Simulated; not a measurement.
# Si4O8H4, r2SCAN: a self-consistent calculation at fixed positions

Program: an electronic-structure code (development build), plane waves with its own PAW datasets. The cell is a known structure type with other elements put in, at an estimated volume. It was generated, and needn't be a real material.

## Input

Lengths are in Å, energies in eV and positions fractional. Keys for the starting density, mixing and convergence are left out.

```yaml
crystal:
  lattice:
    - [9.711374, 0.0, 0.0]
    - [0.0, 2.949111, 0.0]
    - [0.0, 0.0, 4.480502]
  atoms:
    - { symbol: Si, position: [0.35544, 0.25, 0.5517] }
    - { symbol: Si, position: [0.14456, 0.75, 0.0517] }
    - { symbol: Si, position: [0.85544, 0.25, 0.9483] }
    - { symbol: Si, position: [0.64456, 0.75, 0.4483] }
    - { symbol: O, position: [0.1953, 0.25, 0.3014] }
    - { symbol: O, position: [0.3047, 0.75, 0.8014] }
    - { symbol: O, position: [0.6953, 0.25, 0.1986] }
    - { symbol: O, position: [0.8047, 0.75, 0.6986] }
    - { symbol: O, position: [0.4447, 0.75, 0.303] }
    - { symbol: O, position: [0.0553, 0.25, 0.803] }
    - { symbol: O, position: [0.9447, 0.75, 0.197] }
    - { symbol: O, position: [0.5553, 0.25, 0.697] }
    - { symbol: H, position: [0.423222, 0.75, 0.093367] }
    - { symbol: H, position: [0.076778, 0.25, 0.593367] }
    - { symbol: H, position: [0.923222, 0.75, 0.406633] }
    - { symbol: H, position: [0.576778, 0.25, 0.906633] }
kpoints:
  mp_grid: { grid: [2, 6, 4], shift: [0.5, 0.0, 0.5] }
magnetization:
  spin_polarized: false
scf:
  occupations: { method: fermi_dirac }
  lower_state_search: "off"
hamiltonian:
  pseudopotentials: { kind: paw }
  xc: r2scan
basis:
  ecutwfc: 500
```

## Result

- Free energy: -7164.8640 eV per cell, -447.8040 eV per atom (its zero depends on the PAW datasets)
- Energy extrapolated to zero smearing: -7164.7750 eV per cell
- Valence electrons: 68
- k-points at the start of the run: 8
- Spin: not polarised

Electrons near each atom are the smooth valence density's integral over a sphere (radii in Å: Si 1.40, O 0.95, H 0.66). The spheres may overlap, only waves up to 11 Å⁻¹ are summed, and the values aren't ionic charges.

| Atom | Electrons |
|---|---|
| Si 1 | 4.20 |
| Si 2 | 4.20 |
| Si 3 | 4.20 |
| Si 4 | 4.20 |
| O 5 | 5.81 |
| O 6 | 5.81 |
| O 7 | 5.81 |
| O 8 | 5.81 |
| O 9 | 5.96 |
| O 10 | 5.96 |
| O 11 | 5.96 |
| O 12 | 5.96 |
| H 13 | 1.07 |
| H 14 | 1.07 |
| H 15 | 1.07 |
| H 16 | 1.07 |

Long-wave Fourier components of the smooth valence density, as its integral over the cell times exp(-iG·r), in electrons:

| h k l | d, Å | Re | Im |
|---|---|---|---|
| 2 0 0 | 4.856 | -0.75 | 0.00 |
| 1 0 1 | 4.068 | 6.40 | 0.00 |
| 1 0 -1 | 4.068 | 6.40 | 0.00 |
| 2 0 1 | 3.293 | -0.43 | 0.00 |
| 2 0 -1 | 3.293 | 0.43 | 0.00 |
| 3 0 1 | 2.624 | 4.85 | 0.00 |
| 3 0 -1 | 2.624 | 4.85 | 0.00 |
| 2 1 0 | 2.521 | -19.5 | 0.00 |
| 2 -1 0 | 2.521 | 19.5 | 0.00 |
| 0 1 1 | 2.463 | 1.46 | 0.00 |
| 0 1 -1 | 2.463 | -1.46 | 0.00 |
| 4 0 0 | 2.428 | 3.51 | 0.00 |
| 1 1 1 | 2.388 | 4.62 | 0.00 |
| 1 1 -1 | 2.388 | 4.62 | 0.00 |

This state isn't known to be the ground state.
